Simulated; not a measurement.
# La2Rh2O3Se2, r2SCAN: a self-consistent calculation at fixed positions

Program: an electronic-structure code (development build), plane waves with its own PAW datasets. The cell is a slab in vacuum. It was generated, and needn't be a real material.

## Input

Lengths are in Å, energies in eV and positions fractional. Keys for the starting density, mixing and convergence are left out.

```yaml
crystal:
  lattice:
    - [4.003891, 0.0, 0.0]
    - [1.71143, -9.518031, 0.0]
    - [0.0, 0.0, 13.310398]
  atoms:
    - { symbol: La, position: [0.700703, 0.632909, 0.016905] }
    - { symbol: La, position: [0.306477, 0.407793, 0.218659] }
    - { symbol: Rh, position: [0.976179, 0.031849, 0.275347] }
    - { symbol: Rh, position: [0.480898, 0.037161, 0.125624] }
    - { symbol: O, position: [0.238147, 0.510453, 0.055641] }
    - { symbol: O, position: [0.7226, 0.535312, 0.186447] }
    - { symbol: O, position: [0.548931, 0.059689, 0.264506] }
    - { symbol: Se, position: [0.060094, 0.834258, 0.152717] }
    - { symbol: Se, position: [0.957868, 0.20694, 0.080147] }
kpoints:
  mp_grid: { grid: [5, 2, 1], shift: [0.0, 0.0, 0.0] }
magnetization:
  spin_polarized: false
scf:
  occupations: { method: gaussian, width: 0.0341 }
  lower_state_search: "off"
hamiltonian:
  pseudopotentials: { kind: paw }
  xc: r2scan
basis:
  ecutwfc: 500
```

## Result

- Free energy: -38024.3679 eV per cell, -4224.9298 eV per atom (its zero depends on the PAW datasets)
- Energy extrapolated to zero smearing: -38024.3630 eV per cell
- Valence electrons: 106
- k-points at the start of the run: 6
- Spin: not polarised

Electrons near each atom are the smooth valence density's integral over a sphere (radii in Å: La 1.40, Rh 1.40, O 0.95, Se 1.40). The spheres may overlap, only waves up to 11 Å⁻¹ are summed, and the values aren't ionic charges.

| Atom | Electrons |
|---|---|
| La 1 | 8.16 |
| La 2 | 8.17 |
| Rh 3 | 16.76 |
| Rh 4 | 16.28 |
| O 5 | 5.65 |
| O 6 | 5.64 |
| O 7 | 5.86 |
| Se 8 | 15.00 |
| Se 9 | 14.96 |

Long-wave Fourier components of the smooth valence density, as its integral over the cell times exp(-iG·r), in electrons:

| h k l | d, Å | Re | Im |
|---|---|---|---|
| 0 0 1 | 13.310 | 51.5 | -73.3 |
| 0 1 0 | 9.518 | 22.8 | -7.16 |
| 0 1 1 | 7.742 | -6.30 | -24.9 |
| 0 1 -1 | 7.742 | 7.04 | 23.3 |
| 0 0 2 | 6.655 | -16.4 | -49.1 |
| 0 1 2 | 5.454 | -19.9 | -5.15 |
| 0 1 -2 | 5.454 | -17.3 | 9.20 |
| 0 2 0 | 4.759 | 23.2 | -14.1 |
| 0 2 1 | 4.481 | -4.86 | -31.9 |
| 0 2 -1 | 4.481 | 3.67 | 13.4 |
| 0 0 3 | 4.437 | -13.8 | -8.47 |
| 0 1 3 | 4.021 | -9.93 | -3.94 |
| 0 1 -3 | 4.021 | -3.40 | -7.32 |
| 1 0 0 | 3.941 | 15.0 | 0.56 |

This state isn't known to be the ground state.
